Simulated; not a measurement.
# Ba3MgNb2O9, r2SCAN: a self-consistent calculation at fixed positions

Program: an electronic-structure code (development build), plane waves with its own PAW datasets. The cell is a slab in vacuum. It was generated, and needn't be a real material.

## Input

Lengths are in Å, energies in eV and positions fractional. Keys for the starting density, mixing and convergence are left out.

```yaml
crystal:
  lattice:
    - [7.139829, 0.0, 0.0]
    - [-0.060678, -5.799205, 0.0]
    - [0.0, 0.0, 17.166255]
  atoms:
    - { symbol: Ba, position: [0.664689, 0.569098, 0.074387] }
    - { symbol: Ba, position: [0.331565, 0.051649, 0.17836] }
    - { symbol: Ba, position: [0.99831, 0.545795, 0.264087] }
    - { symbol: Mg, position: [0.513828, 0.544354, 0.266958] }
    - { symbol: Nb, position: [0.172292, 0.564257, 0.073129] }
    - { symbol: Nb, position: [0.829822, 0.056149, 0.160869] }
    - { symbol: O, position: [0.011886, 0.772606, 0.114016] }
    - { symbol: O, position: [0.01716, 0.042933, 0.271447] }
    - { symbol: O, position: [0.990935, 0.291808, 0.11959] }
    - { symbol: O, position: [0.314153, 0.286884, 0.033469] }
    - { symbol: O, position: [0.325734, 0.545792, 0.15915] }
    - { symbol: O, position: [0.337804, 0.788196, 0.021516] }
    - { symbol: O, position: [0.684071, 0.046955, 0.071723] }
    - { symbol: O, position: [0.674806, 0.242056, 0.215309] }
    - { symbol: O, position: [0.655316, 0.781916, 0.214413] }
kpoints:
  mp_grid: { grid: [3, 3, 1], shift: [0.5, 0.0, 0.0] }
magnetization:
  spin_polarized: false
scf:
  occupations: { method: fermi_dirac }
  lower_state_search: "off"
hamiltonian:
  pseudopotentials: { kind: paw }
  xc: r2scan
basis:
  ecutwfc: 500
```

## Result

- Free energy: -34076.2457 eV per cell, -2271.7497 eV per atom (its zero depends on the PAW datasets)
- Energy extrapolated to zero smearing: -34076.1526 eV per cell
- Valence electrons: 120
- k-points at the start of the run: 5
- Spin: not polarised

Electrons near each atom are the smooth valence density's integral over a sphere (radii in Å: Ba 1.40, Mg 1.40, Nb 1.40, O 0.95). The spheres may overlap, only waves up to 11 Å⁻¹ are summed, and the values aren't ionic charges.

| Atom | Electrons |
|---|---|
| Ba 1 | 7.35 |
| Ba 2 | 7.36 |
| Ba 3 | 7.33 |
| Mg 4 | 9.07 |
| Nb 5 | 12.26 |
| Nb 6 | 12.16 |
| O 7 | 5.83 |
| O 8 | 5.55 |
| O 9 | 5.77 |
| O 10 | 5.53 |
| O 11 | 5.78 |
| O 12 | 5.56 |
| O 13 | 5.69 |
| O 14 | 5.79 |
| O 15 | 5.69 |

Long-wave Fourier components of the smooth valence density, as its integral over the cell times exp(-iG·r), in electrons:

| h k l | d, Å | Re | Im |
|---|---|---|---|
| 0 0 1 | 17.166 | 60.1 | -83.7 |
| 0 0 2 | 8.583 | -18.6 | -59.0 |
| 1 0 0 | 7.139 | 2.60 | -0.35 |
| 1 0 1 | 6.592 | 6.99 | -10.9 |
| 1 0 -1 | 6.592 | -7.07 | -2.77 |
| 0 1 0 | 5.799 | -7.52 | 3.85 |
| 0 0 3 | 5.722 | -15.5 | -8.29 |
| 0 1 1 | 5.494 | -2.41 | 6.08 |
| 0 1 -1 | 5.494 | -4.30 | -0.68 |
| 1 0 2 | 5.489 | -1.07 | -20.1 |
| 1 0 -2 | 5.489 | -3.43 | -10.9 |
| 0 1 2 | 4.805 | -3.48 | 1.77 |
| 0 1 -2 | 4.805 | -3.02 | 4.03 |
| 1 -1 0 | 4.525 | 1.18 | 18.3 |

This state isn't known to be the ground state.
